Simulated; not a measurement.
# In2Li2O4N, PBEsol: a self-consistent calculation at fixed positions

Program: an electronic-structure code (development build), plane waves with its own PAW datasets. The cell is a crystal's, with a point defect. It was generated, and needn't be a real material.

## Input

Lengths are in Å, energies in eV and positions fractional. Keys for the starting density, mixing and convergence are left out.

```yaml
crystal:
  lattice:
    - [-0.008126, 4.516859, -0.004998]
    - [4.505238, -0.008126, -0.007445]
    - [2.256504, 2.259702, -4.820943]
  atoms:
    - { symbol: In, position: [0.006116, 0.053713, 0.96857] }
    - { symbol: In, position: [0.77874, 0.261118, 0.481945] }
    - { symbol: Li, position: [0.491244, 0.481147, 0.011367] }
    - { symbol: Li, position: [0.253197, 0.790702, 0.48417] }
    - { symbol: O, position: [0.248576, 0.229968, 0.494924] }
    - { symbol: O, position: [0.00582, 0.487843, 0.98402] }
    - { symbol: O, position: [0.424097, 0.937289, 0.033357] }
    - { symbol: O, position: [0.743267, 0.773262, 0.510719] }
    - { symbol: "N", position: [0.154595, 0.634735, 0.277272] }
kpoints:
  mp_grid: { grid: [5, 5, 4], shift: [0.0, 0.5, 0.5] }
magnetization:
  spin_polarized: false
scf:
  occupations: { method: gaussian, width: 0.0104 }
  lower_state_search: "off"
hamiltonian:
  pseudopotentials: { kind: paw }
  xc: pbesol
total_charge: 1
basis:
  ecutwfc: 420
```

## Result

- Free energy: -14082.1740 eV per cell, -1564.6860 eV per atom (its zero depends on the PAW datasets)
- Energy extrapolated to zero smearing: -14082.1739 eV per cell
- Valence electrons: 60
- k-points at the start of the run: 50
- Spin: not polarised

Electrons near each atom are the smooth valence density's integral over a sphere (radii in Å: In 1.40, Li 1.40, O 0.95, N 1.02). The spheres may overlap, only waves up to 11 Å⁻¹ are summed, and the values aren't ionic charges.

| Atom | Electrons |
|---|---|
| In 1 | 11.53 |
| In 2 | 11.57 |
| Li 3 | 2.97 |
| Li 4 | 3.61 |
| O 5 | 5.53 |
| O 6 | 5.56 |
| O 7 | 5.59 |
| O 8 | 5.47 |
| N 9 | 4.76 |

Long-wave Fourier components of the smooth valence density, as its integral over the cell times exp(-iG·r), in electrons:

| h k l | d, Å | Re | Im |
|---|---|---|---|
| 0 0 1 | 4.815 | -1.10 | -4.06 |
| 1 0 1 | 4.093 | 2.59 | -8.20 |
| 0 1 1 | 4.086 | 7.48 | 7.73 |
| 1 0 0 | 4.086 | 11.5 | 0.67 |
| 0 1 0 | 4.075 | 4.72 | -5.86 |
| 1 -1 0 | 3.196 | -3.79 | 3.53 |
| 1 1 1 | 3.184 | 3.91 | -4.63 |
| 1 -1 -1 | 2.663 | 1.21 | -4.22 |
| 1 -1 1 | 2.662 | 0.76 | 6.87 |
| 1 1 2 | 2.661 | 0.01 | -4.99 |
| 1 1 0 | 2.651 | 2.00 | -4.83 |
| 1 0 2 | 2.619 | 4.52 | 10.5 |
| 0 1 2 | 2.618 | 8.86 | -8.26 |
| 1 0 -1 | 2.614 | 6.43 | -7.25 |

This state isn't known to be the ground state.
